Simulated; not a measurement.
# Na3FeO6, PBE: a self-consistent calculation at fixed positions

Program: an electronic-structure code (development build), plane waves with its own PAW datasets. The cell is a known structure type with other elements put in, at an estimated volume. It was generated, and needn't be a real material.

## Input

Lengths are in Å, energies in eV and positions fractional. Keys for the starting density, mixing and convergence are left out.

```yaml
crystal:
  lattice:
    - [0.0, 3.77901036, 3.77901036]
    - [3.77901036, 0.0, 3.77901036]
    - [3.77901036, 3.77901036, 0.0]
  atoms:
    - { symbol: Na, position: [0.0, 0.0, 0.0] }
    - { symbol: Na, position: [0.25, 0.25, 0.25] }
    - { symbol: Na, position: [0.75, 0.75, 0.75] }
    - { symbol: Fe, position: [0.5, 0.5, 0.5] }
    - { symbol: O, position: [0.2838, 0.2838, 0.7162] }
    - { symbol: O, position: [0.7162, 0.7162, 0.2838] }
    - { symbol: O, position: [0.7162, 0.2838, 0.2838] }
    - { symbol: O, position: [0.2838, 0.7162, 0.7162] }
    - { symbol: O, position: [0.2838, 0.7162, 0.2838] }
    - { symbol: O, position: [0.7162, 0.2838, 0.7162] }
kpoints:
  mp_grid: { grid: [4, 4, 4], shift: [0.0, 0.0, 0.0] }
magnetization:
  spin_polarized: false
scf:
  occupations: { method: gaussian, width: 0.2279 }
hamiltonian:
  pseudopotentials: { kind: paw }
  xc: pbe
basis:
  ecutwfc: 420
```

## Result

- Free energy: -12334.0390 eV per cell, -1233.4039 eV per atom (its zero depends on the PAW datasets)
- Energy extrapolated to zero smearing: -12333.8504 eV per cell
- Valence electrons: 79
- k-points at the start of the run: 8
- Spin: not polarised

Electrons near each atom are the smooth valence density's integral over a sphere (radii in Å: Na 1.40, Fe 1.40, O 0.95). The spheres may overlap, only waves up to 11 Å⁻¹ are summed, and the values aren't ionic charges.

| Atom | Electrons |
|---|---|
| Na 1 | 8.97 |
| Na 2 | 8.24 |
| Na 3 | 8.24 |
| Fe 4 | 21.56 |
| O 5 | 5.67 |
| O 6 | 5.67 |
| O 7 | 5.67 |
| O 8 | 5.67 |
| O 9 | 5.67 |
| O 10 | 5.67 |

Long-wave Fourier components of the smooth valence density, as its integral over the cell times exp(-iG·r), in electrons:

| h k l | d, Å | Re | Im |
|---|---|---|---|
| 0 1 0 | 4.364 | -12.1 | 0.00 |
| 1 0 0 | 4.364 | -12.1 | 0.00 |
| 1 1 1 | 4.364 | -12.1 | 0.00 |
| 0 0 1 | 4.364 | -12.1 | 0.00 |
| 0 1 1 | 3.779 | 16.2 | 0.00 |
| 1 0 1 | 3.779 | 16.2 | 0.00 |
| 1 1 0 | 3.779 | 16.2 | 0.00 |
| 0 1 -1 | 2.672 | 22.6 | 0.00 |
| 1 0 -1 | 2.672 | 22.6 | 0.00 |
| 1 1 2 | 2.672 | 22.6 | 0.00 |
| 1 2 1 | 2.672 | 22.6 | 0.00 |
| 1 -1 0 | 2.672 | 22.6 | 0.00 |
| 2 1 1 | 2.672 | 22.6 | 0.00 |
| 1 2 2 | 2.279 | -2.24 | 0.00 |

This state isn't known to be the ground state.
